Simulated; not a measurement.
# Si4Dy2, PBE: a self-consistent calculation at fixed positions

Program: an electronic-structure code (development build), plane waves with its own PAW datasets. The cell is disordered. It was generated, and needn't be a real material.

## Input

Lengths are in Å, energies in eV and positions fractional. Keys for the starting density, mixing and convergence are left out.

```yaml
crystal:
  lattice:
    - [4.79002, -0.381326, -0.00074]
    - [0.080942, 5.192059, -0.448099]
    - [0.111555, -0.114736, 4.490768]
  atoms:
    - { symbol: Si, position: [0.402361, 0.189059, 0.481781] }
    - { symbol: Si, position: [0.274327, 0.783104, 0.268034] }
    - { symbol: Si, position: [0.7015, 0.64486, 0.266439] }
    - { symbol: Si, position: [0.500096, 0.900279, 0.803913] }
    - { symbol: Dy, position: [0.012752, 0.590901, 0.748376] }
    - { symbol: Dy, position: [0.904619, 0.14149, 0.180295] }
kpoints:
  mp_grid: { grid: [4, 4, 4], shift: [0.5, 0.0, 0.0] }
magnetization:
  spin_polarized: false
scf:
  occupations: { method: fermi_dirac }
  lower_state_search: "off"
hamiltonian:
  pseudopotentials: { kind: paw }
  xc: pbe
basis:
  ecutwfc: 420
```

## Result

- Free energy: -23746.3225 eV per cell, -3957.7204 eV per atom (its zero depends on the PAW datasets)
- Energy extrapolated to zero smearing: -23745.6620 eV per cell
- Valence electrons: 56
- k-points at the start of the run: 32
- Spin: not polarised

Electrons near each atom are the smooth valence density's integral over a sphere (radii in Å: Si 1.40, Dy 1.40). The spheres may overlap, only waves up to 11 Å⁻¹ are summed, and the values aren't ionic charges.

| Atom | Electrons |
|---|---|
| Si 1 | 3.57 |
| Si 2 | 3.89 |
| Si 3 | 3.62 |
| Si 4 | 3.56 |
| Dy 5 | 18.21 |
| Dy 6 | 18.19 |

Long-wave Fourier components of the smooth valence density, as the integral over the cell of the density times exp(-iG·r), in electrons:

| h k l | d, Å | Re | Im |
|---|---|---|---|
| 0 1 0 | 5.170 | -1.46 | -0.09 |
| 1 0 0 | 4.795 | 24.0 | 6.38 |
| 0 0 1 | 4.465 | 4.48 | -1.25 |
| 1 -1 0 | 3.628 | -12.5 | 6.06 |
| 0 1 -1 | 3.579 | 19.7 | 15.1 |
| 1 1 0 | 3.413 | 0.30 | 2.66 |
| 1 0 1 | 3.300 | 13.2 | 6.91 |
| 1 0 -1 | 3.236 | -2.61 | 1.35 |
| 0 1 1 | 3.210 | -11.6 | -20.4 |
| 1 -1 1 | 2.951 | 16.1 | -6.17 |
| 1 1 -1 | 2.791 | 16.5 | 18.9 |
| 1 -1 -1 | 2.697 | -15.1 | 17.5 |
| 1 1 1 | 2.639 | -5.20 | -21.6 |
| 0 2 0 | 2.585 | 1.39 | -21.5 |

This state isn't known to be the ground state. Spin polarisation was switched off, and a magnetic state may lie much lower.
